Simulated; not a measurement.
# Zr2Ru4B3, r2SCAN: a self-consistent calculation at fixed positions

Program: an electronic-structure code (development build), plane waves with its own PAW datasets. The cell is a crystal's, with a point defect. It was generated, and needn't be a real material.

## Input

Lengths are in Å, energies in eV and positions fractional. Keys for the starting density, mixing and convergence are left out.

```yaml
crystal:
  lattice:
    - [-1.872701, 5.707932, 4.228283]
    - [3.849173, 0.017965, 0.021733]
    - [1.908631, 1.742967, -4.003894]
  atoms:
    - { symbol: Zr, position: [0.992866, 0.976241, 0.986543] }
    - { symbol: Zr, position: [0.465564, 0.000259, 0.472545] }
    - { symbol: Ru, position: [0.391997, 0.230962, 0.859468] }
    - { symbol: Ru, position: [0.866776, 0.16093, 0.36904] }
    - { symbol: Ru, position: [0.118286, 0.795221, 0.647997] }
    - { symbol: Ru, position: [0.643481, 0.751972, 0.173335] }
    - { symbol: B, position: [0.669366, 0.350189, 0.919343] }
    - { symbol: B, position: [0.312, 0.620146, 0.054106] }
    - { symbol: B, position: [0.821295, 0.633946, 0.548487] }
kpoints:
  mp_grid: { grid: [3, 5, 4], shift: [0.5, 0.5, 0.5] }
magnetization:
  spin_polarized: false
scf:
  occupations: { method: fermi_dirac, width: 0.0953 }
  lower_state_search: "off"
hamiltonian:
  pseudopotentials: { kind: paw }
  xc: r2scan
basis:
  ecutwfc: 500
```

## Result

- Free energy: -32420.5756 eV per cell, -3602.2862 eV per atom (its zero depends on the PAW datasets)
- Energy extrapolated to zero smearing: -32420.5002 eV per cell
- Valence electrons: 97
- k-points at the start of the run: 30
- Spin: not polarised

Electrons near each atom are the smooth valence density's integral over a sphere (radii in Å: Zr 1.40, Ru 1.40, B 1.15). The spheres may overlap, only waves up to 11 Å⁻¹ are summed, and the values aren't ionic charges.

| Atom | Electrons |
|---|---|
| Zr 1 | 10.26 |
| Zr 2 | 10.24 |
| Ru 3 | 15.90 |
| Ru 4 | 16.24 |
| Ru 5 | 15.96 |
| Ru 6 | 16.20 |
| B 7 | 3.21 |
| B 8 | 3.00 |
| B 9 | 3.83 |

Long-wave Fourier components of the smooth valence density, as its integral over the cell times exp(-iG·r), in electrons:

| h k l | d, Å | Re | Im |
|---|---|---|---|
| 1 0 0 | 6.929 | -0.79 | 3.66 |
| 0 0 1 | 4.258 | -0.39 | -0.32 |
| 1 0 -1 | 4.065 | -32.2 | -4.17 |
| 0 1 0 | 3.494 | 20.8 | 3.37 |
| 2 0 0 | 3.464 | 9.60 | 4.59 |
| 1 -1 -1 | 3.464 | -6.25 | 1.36 |
| 0 1 1 | 3.331 | -2.31 | -3.91 |
| 1 -1 0 | 3.322 | 5.79 | -5.18 |
| 1 0 1 | 3.307 | 15.3 | 0.96 |
| 2 0 -1 | 3.050 | 0.25 | -6.68 |
| 1 1 0 | 2.951 | 4.44 | 4.15 |
| 2 -1 -1 | 2.908 | -2.88 | -1.06 |
| 1 1 1 | 2.687 | -18.5 | 4.66 |
| 2 -1 0 | 2.663 | -19.2 | 7.45 |

This state isn't known to be the ground state.
